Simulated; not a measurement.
# NOCH5, PBEsol: a self-consistent calculation at fixed positions

Program: an electronic-structure code (development build), plane waves with its own PAW datasets. The system is an isolated atom, molecule or cluster in a periodic box.

## Input

Lengths are in Å, energies in eV and positions fractional. Keys for the starting density, mixing and convergence are left out.

```yaml
crystal:
  lattice:
    - [12.114111, 0.0, 0.0]
    - [0.0, 9.874523, 0.0]
    - [0.0, 0.0, 9.951665]
  atoms:
    - { symbol: "N", position: [0.591973174, 0.491715072, 0.499623983] }
    - { symbol: O, position: [0.512089432, 0.541971675, 0.417400845] }
    - { symbol: C, position: [0.410951496, 0.527042399, 0.488539135] }
    - { symbol: H, position: [0.65710786, 0.463213295, 0.435917345] }
    - { symbol: H, position: [0.621680675, 0.567946461, 0.559223659] }
    - { symbol: H, position: [0.34289214, 0.565505263, 0.42901559] }
    - { symbol: H, position: [0.399376817, 0.42066167, 0.511081361] }
    - { symbol: H, position: [0.412250369, 0.57933833, 0.582599155] }
kpoints:
  mp_grid: { grid: [1, 1, 1], shift: [0.0, 0.0, 0.0] }
magnetization:
  spin_polarized: false
scf:
  occupations: { method: fermi_dirac, width: 0.0228 }
  lower_state_search: "off"
hamiltonian:
  pseudopotentials: { kind: paw }
  xc: pbesol
basis:
  ecutwfc: 420
```

## Result

- Free energy: -1262.8079 eV per cell, -157.8510 eV per atom (its zero depends on the PAW datasets)
- Energy extrapolated to zero smearing: -1262.8079 eV per cell
- Valence electrons: 20
- k-points at the start of the run: 1
- Spin: not polarised

Electrons near each atom are the smooth valence density's integral over a sphere (radii in Å: N 1.02, O 0.95, C 1.06, H 0.66). The spheres may overlap, only waves up to 11 Å⁻¹ are summed, and the values aren't ionic charges.

| Atom | Electrons |
|---|---|
| N 1 | 5.57 |
| O 2 | 6.00 |
| C 3 | 4.80 |
| H 4 | 0.91 |
| H 5 | 0.96 |
| H 6 | 0.88 |
| H 7 | 0.89 |
| H 8 | 0.91 |

Long-wave Fourier components of the smooth valence density, as its integral over the cell times exp(-iG·r), in electrons:

| h k l | d, Å | Re | Im |
|---|---|---|---|
| 1 0 0 | 12.114 | -16.7 | 0.63 |
| 0 0 1 | 9.952 | -18.0 | -3.11 |
| 0 1 0 | 9.874 | -18.5 | 2.40 |
| 1 0 1 | 7.690 | 15.1 | 2.25 |
| 1 0 -1 | 7.690 | 14.9 | -3.47 |
| 1 1 0 | 7.654 | 16.0 | -2.87 |
| 1 -1 0 | 7.654 | 14.9 | 1.40 |
| 0 1 1 | 7.010 | 17.3 | 0.93 |
| 0 1 -1 | 7.010 | 16.1 | -4.96 |
| 1 1 1 | 6.067 | -15.1 | -0.29 |
| 1 1 -1 | 6.067 | -13.7 | 5.28 |
| 1 -1 1 | 6.067 | -12.9 | -3.69 |
| 1 -1 -1 | 6.067 | -14.0 | 1.52 |
| 2 0 0 | 6.057 | 9.09 | -1.10 |

This state isn't known to be the ground state.
